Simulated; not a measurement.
# PrSi2Os2, PBE +U: a self-consistent calculation at fixed positions

Program: an electronic-structure code (development build), plane waves with its own PAW datasets. The cell is strained, with displaced atoms. It was generated, and needn't be a real material.

## Input

Lengths are in Å, energies in eV and positions fractional. Keys for the starting density, mixing and convergence are left out.

```yaml
crystal:
  lattice:
    - [0.002961, 4.183667, -0.0072]
    - [4.16774, 0.002961, -0.015684]
    - [2.103981, 2.101866, -4.950145]
  atoms:
    - { symbol: Pr, position: [0.031471, 0.042564, 0.934702], spin: 2, spin_axis: [1.0, 0.0, 0.0] }
    - { symbol: Si, position: [0.352001, 0.342263, 0.234397] }
    - { symbol: Si, position: [0.609894, 0.614874, 0.806002] }
    - { symbol: Os, position: [0.700737, 0.237889, 0.552457], spin: 2, spin_axis: [-0.5, 0.86602, 0.0] }
    - { symbol: Os, position: [0.2488, 0.720971, 0.559879], spin: 2, spin_axis: [-0.49999, -0.86603, 0.0] }
kpoints:
  mp_grid: { grid: [5, 5, 4], shift: [0.5, 0.0, 0.0] }
magnetization:
  noncollinear: true
  spin_orbit: false
scf:
  occupations: { method: fermi_dirac }
hamiltonian:
  pseudopotentials: { kind: paw }
  xc: pbe
  hubbard:
    projectors: all-electron-ortho-atomic
    sites: [{ species: Pr, l: f, u_eff: 6.12 }]
basis:
  ecutwfc: 420
```

## Result

- Free energy: -30975.2606 eV per cell, -6195.0521 eV per atom (its zero depends on the PAW datasets)
- Energy extrapolated to zero smearing: -30975.2086 eV per cell
- Valence electrons: 53
- k-points at the start of the run: 100
- Spin: spinor wavefunctions
- Total spin moment of the cell: about (2.0, 0.0, 0.0) μB

Electrons near each atom are the smooth valence density's integral over a sphere (radii in Å: Pr 1.40, Si 1.40, Os 1.40). The spheres may overlap, only waves up to 11 Å⁻¹ are summed, and the values aren't ionic charges. The spin moments are the program's own, under a smooth weight round each atom that overlaps its neighbours', so an atom can show some of a neighbour's spin and they needn't add up to the total.

| Atom | Electrons | Spin moment (x, y, z), μB |
|---|---|---|
| Pr 1 | 10.70 | 1.83, 0.01, 0.00 |
| Si 2 | 3.71 | 0.00, 0.00, 0.00 |
| Si 3 | 4.33 | 0.00, 0.00, 0.00 |
| Os 4 | 15.04 | -0.02, 0.00, 0.00 |
| Os 5 | 15.08 | -0.02, 0.00, 0.00 |

Eigenvalues of the Hubbard occupation matrices (spin and orbital together):

- Pr 1 4f: 0.01 0.01 0.01 0.01 0.01 0.01 0.01 0.01 0.01 0.01 0.01 0.02 0.98 0.99

Long-wave Fourier components of the smooth valence density, as the integral over the cell of the density times exp(-iG·r), in electrons:

| h k l | d, Å | Re | Im |
|---|---|---|---|
| 0 0 1 | 4.939 | -14.6 | 12.5 |
| 1 0 1 | 3.857 | 8.03 | 0.86 |
| 0 1 1 | 3.850 | 4.83 | 0.90 |
| 1 0 0 | 3.848 | 1.51 | -2.32 |
| 0 1 0 | 3.829 | 3.68 | -2.46 |
| 1 1 1 | 2.955 | -10.3 | 1.12 |
| 1 -1 0 | 2.950 | -10.0 | -0.17 |
| 0 1 2 | 2.593 | 3.97 | 2.31 |
| 1 0 2 | 2.592 | 1.35 | 4.07 |
| 1 0 -1 | 2.583 | 5.92 | -1.31 |
| 0 1 -1 | 2.574 | 5.07 | -1.97 |
| 1 1 2 | 2.544 | 18.1 | -4.56 |
| 1 -1 -1 | 2.536 | 17.9 | 4.13 |
| 1 -1 1 | 2.530 | 17.6 | -2.72 |

This state isn't known to be the ground state. An open f shell has many self-consistent states, and a run often ends in a higher one.
